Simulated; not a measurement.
# LiCs2F6Si, a composed functional: a self-consistent calculation at fixed positions

Program: an electronic-structure code (development build), plane waves with its own PAW datasets. The cell is a known structure type with other elements put in, at an estimated volume. It was generated, and needn't be a real material.

## Input

Lengths are in Å, energies in eV and positions fractional. Keys for the starting density, mixing and convergence are left out.

```yaml
crystal:
  lattice:
    - [3.120899, 5.405553, 0.0]
    - [-3.120899, 5.405553, 0.0]
    - [0.0, 0.0, 5.080138]
  atoms:
    - { symbol: Li, position: [0.0, 0.0, 0.5] }
    - { symbol: Cs, position: [0.3333, 0.3333, 0.2699] }
    - { symbol: Cs, position: [0.6666, 0.6667, 0.7301] }
    - { symbol: F, position: [0.1388, 0.1392, 0.7618] }
    - { symbol: F, position: [0.722, 0.1388, 0.7618] }
    - { symbol: F, position: [0.1392, 0.722, 0.7618] }
    - { symbol: F, position: [0.278, 0.8608, 0.2382] }
    - { symbol: F, position: [0.8608, 0.8612, 0.2382] }
    - { symbol: F, position: [0.8612, 0.278, 0.2382] }
    - { symbol: Si, position: [0.0, 0.0, 0.0] }
kpoints:
  mp_grid: { grid: [2, 2, 3], shift: [0, 0, 0] }
magnetization:
  spin_polarized: false
scf:
  occupations: { method: gaussian, width: 0.0857 }
hamiltonian:
  pseudopotentials: { kind: paw }
  xc:
    exchange: pbe
    correlation: pbe
    exx: [{ coeff: 0.18, omega: 0.96 }, { coeff: 0.08 }]
basis:
  ecutwfc: 420
```

## Result

The hybrid ran on the mesh above. Its free energy and density were then corrected to a 4×4×4 mesh, by adding the change that a PBE run showed between the two meshes.

- Free energy: -17046.7022 eV per cell, -1704.6702 eV per atom (its zero depends on the PAW datasets)
- Valence electrons: 67
- k-points at the start of the run: 6
- Spin: not polarised

Electrons near each atom are the smooth valence density's integral over a sphere (radii in Å: Li 1.40, Cs 1.40, F 0.96, Si 1.40). The spheres may overlap, only waves up to 11 Å⁻¹ are summed, and the values aren't ionic charges.

| Atom | Electrons |
|---|---|
| Li 1 | 3.72 |
| Cs 2 | 6.70 |
| Cs 3 | 6.70 |
| F 4 | 6.73 |
| F 5 | 6.73 |
| F 6 | 6.73 |
| F 7 | 6.73 |
| F 8 | 6.73 |
| F 9 | 6.73 |
| Si 10 | 4.20 |

Long-wave Fourier components of the smooth valence density, as its integral over the cell times exp(-iG·r), in electrons:

| h k l | d, Å | Re | Im |
|---|---|---|---|
| 0 1 0 | 5.406 | 13.3 | 0.00 |
| 1 0 0 | 5.406 | 13.3 | 0.00 |
| 1 1 0 | 5.406 | 13.3 | 0.00 |
| 0 0 1 | 5.080 | 1.35 | 0.00 |
| 0 1 1 | 3.702 | 0.19 | 0.00 |
| 0 1 -1 | 3.702 | 1.59 | 0.00 |
| 1 0 1 | 3.702 | 0.19 | 0.00 |
| 1 0 -1 | 3.702 | 1.59 | 0.00 |
| 1 1 1 | 3.702 | 1.59 | 0.00 |
| 1 1 -1 | 3.702 | 0.19 | 0.00 |
| 1 2 0 | 3.121 | 1.08 | 0.05 |
| 1 -1 0 | 3.121 | 1.08 | 0.05 |
| 2 1 0 | 3.121 | 1.08 | -0.05 |
| 0 2 0 | 2.703 | -13.3 | 0.00 |

This state isn't known to be the ground state.
